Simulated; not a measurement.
# Dy2O12C6H6, r2SCAN +U: a self-consistent calculation at fixed positions

Program: an electronic-structure code (development build), plane waves with its own PAW datasets. The cell is strained, with displaced atoms. It was generated, and needn't be a real material.

## Input

Lengths are in Å, energies in eV and positions fractional. Keys for the starting density, mixing and convergence are left out.

```yaml
crystal:
  lattice:
    - [5.285924, 3.227525, 5.33555]
    - [-5.26114, 3.196389, 1.327186]
    - [0.071082, -6.170755, 1.102102]
  atoms:
    - { symbol: Dy, position: [0.034707, 0.035422, 0.036061], spin: 5.0 }
    - { symbol: Dy, position: [0.538643, 0.532926, 0.535536], spin: 5.0 }
    - { symbol: O, position: [0.08477, 0.093129, 0.694236] }
    - { symbol: O, position: [0.591569, 0.588149, 0.18191] }
    - { symbol: O, position: [0.394053, 0.782497, 0.790389] }
    - { symbol: O, position: [0.889552, 0.289605, 0.298558] }
    - { symbol: O, position: [0.079059, 0.683773, 0.076664] }
    - { symbol: O, position: [0.588636, 0.194805, 0.595559] }
    - { symbol: O, position: [0.246139, 0.249068, 0.496679] }
    - { symbol: O, position: [0.741421, 0.740275, 0.985502] }
    - { symbol: O, position: [0.37263, 0.114747, 0.117787] }
    - { symbol: O, position: [0.86902, 0.610103, 0.607474] }
    - { symbol: O, position: [0.240005, 0.494365, 0.242591] }
    - { symbol: O, position: [0.734246, 0.983224, 0.725734] }
    - { symbol: C, position: [0.227059, 0.225127, 0.683813] }
    - { symbol: C, position: [0.729433, 0.729401, 0.185031] }
    - { symbol: C, position: [0.456645, 0.991622, 0.00178] }
    - { symbol: C, position: [0.965183, 0.498044, 0.511305] }
    - { symbol: C, position: [0.222654, 0.689454, 0.223868] }
    - { symbol: C, position: [0.731625, 0.197636, 0.736239] }
    - { symbol: H, position: [0.349626, 0.34884, 0.873315] }
    - { symbol: H, position: [0.845812, 0.845874, 0.372949] }
    - { symbol: H, position: [0.110497, 0.585749, 0.58688] }
    - { symbol: H, position: [0.598665, 0.08202, 0.079258] }
    - { symbol: H, position: [0.345896, 0.873524, 0.348094] }
    - { symbol: H, position: [0.847023, 0.368996, 0.8391] }
kpoints:
  mp_grid: { grid: [3, 4, 4], shift: [0.0, 0.0, 0.5] }
magnetization:
  spin_polarized: true
scf:
  occupations: { method: fermi_dirac, width: 0.1498 }
hamiltonian:
  pseudopotentials: { kind: paw }
  xc: r2scan
  hubbard:
    projectors: all-electron-ortho-atomic
    sites: [{ species: Dy, l: f, u_eff: 2.14 }]
basis:
  ecutwfc: 500
```

## Result

- Free energy: -29671.6344 eV per cell, -1141.2167 eV per atom (its zero depends on the PAW datasets)
- Energy extrapolated to zero smearing: -29671.6335 eV per cell
- Valence electrons: 142
- k-points at the start of the run: 24
- Spin: collinear
- Total spin moment of the cell: about 10.0 μB

Electrons near each atom are the smooth valence density's integral over a sphere (radii in Å: Dy 1.40, O 0.95, C 1.06, H 0.66). The spheres may overlap, only waves up to 11 Å⁻¹ are summed, and the values aren't ionic charges. The spin moments are the program's own, from other spheres that don't overlap.

| Atom | Electrons | Spin moment, μB |
|---|---|---|
| Dy 1 | 17.51 | 4.96 |
| Dy 2 | 17.53 | 4.95 |
| O 3 | 5.88 | 0.00 |
| O 4 | 5.94 | 0.00 |
| O 5 | 6.07 | 0.00 |
| O 6 | 6.07 | 0.00 |
| O 7 | 5.97 | 0.00 |
| O 8 | 5.99 | 0.00 |
| O 9 | 5.95 | 0.00 |
| O 10 | 5.94 | 0.00 |
| O 11 | 6.05 | 0.00 |
| O 12 | 6.05 | 0.00 |
| O 13 | 5.92 | 0.00 |
| O 14 | 5.92 | 0.00 |
| C 15 | 5.16 | 0.00 |
| C 16 | 5.31 | 0.00 |
| C 17 | 5.91 | 0.00 |
| C 18 | 5.89 | 0.00 |
| C 19 | 5.28 | 0.00 |
| C 20 | 5.39 | 0.00 |
| H 21 | 0.88 | 0.00 |
| H 22 | 0.92 | 0.00 |
| H 23 | 0.92 | 0.00 |
| H 24 | 0.97 | 0.00 |
| H 25 | 0.87 | 0.00 |
| H 26 | 0.95 | 0.00 |

Long-wave Fourier components of the smooth valence density, as its integral over the cell times exp(-iG·r), in electrons:

| h k l | d, Å | Re | Im |
|---|---|---|---|
| 1 0 0 | 7.268 | 0.05 | 0.98 |
| 0 1 -1 | 5.385 | 29.7 | 1.95 |
| 1 0 -1 | 5.296 | 29.2 | -0.39 |
| 1 -1 0 | 5.248 | 29.2 | -0.33 |
| 0 1 0 | 5.121 | -1.21 | -0.14 |
| 0 0 1 | 5.017 | -0.17 | 1.07 |
| 1 1 -1 | 4.421 | -0.22 | -0.41 |
| 1 -1 1 | 4.238 | -0.22 | -0.09 |
| 2 0 -1 | 3.795 | 0.46 | -0.51 |
| 2 -1 0 | 3.717 | 0.42 | 0.95 |
| 2 0 0 | 3.634 | 10.6 | -11.7 |
| 1 1 0 | 3.585 | 8.17 | -11.0 |
| 1 0 1 | 3.499 | 8.56 | -11.5 |
| 1 -1 -1 | 3.220 | 0.55 | -0.40 |

This state isn't known to be the ground state. An open f shell has many self-consistent states, and a run often ends in a higher one.
